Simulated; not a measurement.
# Br3PbBa, a composed functional: a self-consistent calculation at fixed positions

Program: an electronic-structure code (development build), plane waves with its own PAW datasets. The cell is a known structure type with other elements put in, at an estimated volume. It was generated, and needn't be a real material.

## Input

Lengths are in Å, energies in eV and positions fractional. Keys for the starting density, mixing and convergence are left out.

```yaml
crystal:
  lattice:
    - [5.836625, 0.0, 0.0]
    - [0.0, 5.836625, 0.0]
    - [0.0, 0.0, 5.836625]
  atoms:
    - { symbol: Br, position: [0.0, 0.5, 0.5] }
    - { symbol: Br, position: [0.5, 0.0, 0.5] }
    - { symbol: Br, position: [0.5, 0.5, 0.0] }
    - { symbol: Pb, position: [0.5, 0.5, 0.5] }
    - { symbol: Ba, position: [0.0, 0.0, 0.0] }
kpoints:
  mp_grid: { grid: [3, 3, 3], shift: [0.5, 0.5, 0.5] }
magnetization:
  spin_polarized: false
scf:
  occupations: { method: cold, width: 0.0336 }
  lower_state_search: "off"
hamiltonian:
  pseudopotentials: { kind: paw }
  xc: { exchange: { pbe: 0.61, rpw86: 0.39 }, correlation: pbe }
basis:
  ecutwfc: 420
```

## Result

- Free energy: -26305.6779 eV per cell, -5261.1356 eV per atom (its zero depends on the PAW datasets)
- Energy extrapolated to zero smearing: -26305.6765 eV per cell
- Valence electrons: 45
- k-points at the start of the run: 4
- Spin: not polarised

Electrons near each atom are the smooth valence density's integral over a sphere (radii in Å: Br 1.40, Pb 1.40, Ba 1.40). The spheres may overlap, only waves up to 11 Å⁻¹ are summed, and the values aren't ionic charges.

| Atom | Electrons |
|---|---|
| Br 1 | 6.07 |
| Br 2 | 6.07 |
| Br 3 | 6.07 |
| Pb 4 | 11.94 |
| Ba 5 | 7.21 |

Long-wave Fourier components of the smooth valence density, as its integral over the cell times exp(-iG·r), in electrons:

| h k l | d, Å | Re | Im |
|---|---|---|---|
| 0 0 1 | 5.837 | -10.2 | 0.00 |
| 0 1 0 | 5.837 | -10.2 | 0.00 |
| 1 0 0 | 5.837 | -10.2 | 0.00 |
| 0 1 1 | 4.127 | 10.4 | 0.00 |
| 0 1 -1 | 4.127 | 10.4 | 0.00 |
| 1 0 1 | 4.127 | 10.4 | 0.00 |
| 1 0 -1 | 4.127 | 10.4 | 0.00 |
| 1 1 0 | 4.127 | 10.4 | 0.00 |
| 1 -1 0 | 4.127 | 10.4 | 0.00 |
| 1 1 1 | 3.370 | 6.21 | 0.00 |
| 1 1 -1 | 3.370 | 6.21 | 0.00 |
| 1 -1 1 | 3.370 | 6.21 | 0.00 |
| 1 -1 -1 | 3.370 | 6.21 | 0.00 |
| 0 0 2 | 2.918 | 18.6 | 0.00 |

This state isn't known to be the ground state.
